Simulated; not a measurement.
# NaScTe2, a composed functional: a self-consistent calculation at fixed positions

Program: an electronic-structure code (development build), plane waves with its own PAW datasets. The cell is strained, with displaced atoms. It was generated, and needn't be a real material.

## Input

Lengths are in Å, energies in eV and positions fractional. Keys for the starting density, mixing and convergence are left out.

```yaml
crystal:
  lattice:
    - [4.1324, 0.009381, -0.001203]
    - [-2.058076, 3.566047, 0.008893]
    - [-2.065633, 1.202589, 7.435805]
  atoms:
    - { symbol: Na, position: [0.049274, 0.885868, 0.973731] }
    - { symbol: Sc, position: [0.540501, 0.551637, 0.476586] }
    - { symbol: Te, position: [0.260141, 0.68513, 0.728362] }
    - { symbol: Te, position: [0.699335, 0.275128, 0.284974] }
kpoints:
  mp_grid: { grid: [5, 5, 3], shift: [0.5, 0.0, 0.0] }
magnetization:
  spin_polarized: false
scf:
  occupations: { method: fermi_dirac }
  lower_state_search: "off"
hamiltonian:
  pseudopotentials: { kind: paw }
  xc:
    exchange: { pbe: { weight: 1.0, kappa: 0.478, mu: 0.1585 } }
    correlation: { pbe: { weight: 1.0, beta: 0.0705 } }
basis:
  ecutwfc: 420
```

## Result

- Free energy: -17428.9686 eV per cell, -4357.2421 eV per atom (its zero depends on the PAW datasets)
- Energy extrapolated to zero smearing: -17428.9671 eV per cell
- Valence electrons: 52
- k-points at the start of the run: 38
- Spin: not polarised

Electrons near each atom are the smooth valence density's integral over a sphere (radii in Å: Na 1.40, Sc 1.40, Te 1.40). The spheres may overlap, only waves up to 11 Å⁻¹ are summed, and the values aren't ionic charges.

| Atom | Electrons |
|---|---|
| Na 1 | 8.33 |
| Sc 2 | 9.63 |
| Te 3 | 14.22 |
| Te 4 | 14.34 |

Long-wave Fourier components of the smooth valence density, as its integral over the cell times exp(-iG·r), in electrons:

| h k l | d, Å | Re | Im |
|---|---|---|---|
| 0 0 1 | 7.432 | -6.55 | 0.21 |
| 0 0 2 | 3.716 | -7.00 | 6.22 |
| 1 0 0 | 3.539 | -4.25 | -0.85 |
| 1 -1 -1 | 3.526 | 8.54 | -5.41 |
| 0 1 0 | 3.523 | -7.37 | 6.16 |
| 1 0 -1 | 3.410 | -6.66 | -9.24 |
| 0 1 1 | 3.405 | -7.42 | 2.62 |
| 1 -1 0 | 3.397 | -8.10 | -5.54 |
| 1 0 1 | 3.017 | 31.8 | -0.02 |
| 1 -1 -2 | 3.010 | 20.1 | -6.76 |
| 0 1 -1 | 3.000 | 29.7 | 3.73 |
| 0 1 2 | 2.794 | 7.81 | 6.22 |
| 1 0 -2 | 2.791 | 9.08 | 1.18 |
| 1 -1 1 | 2.783 | -6.69 | -5.94 |

This state isn't known to be the ground state.
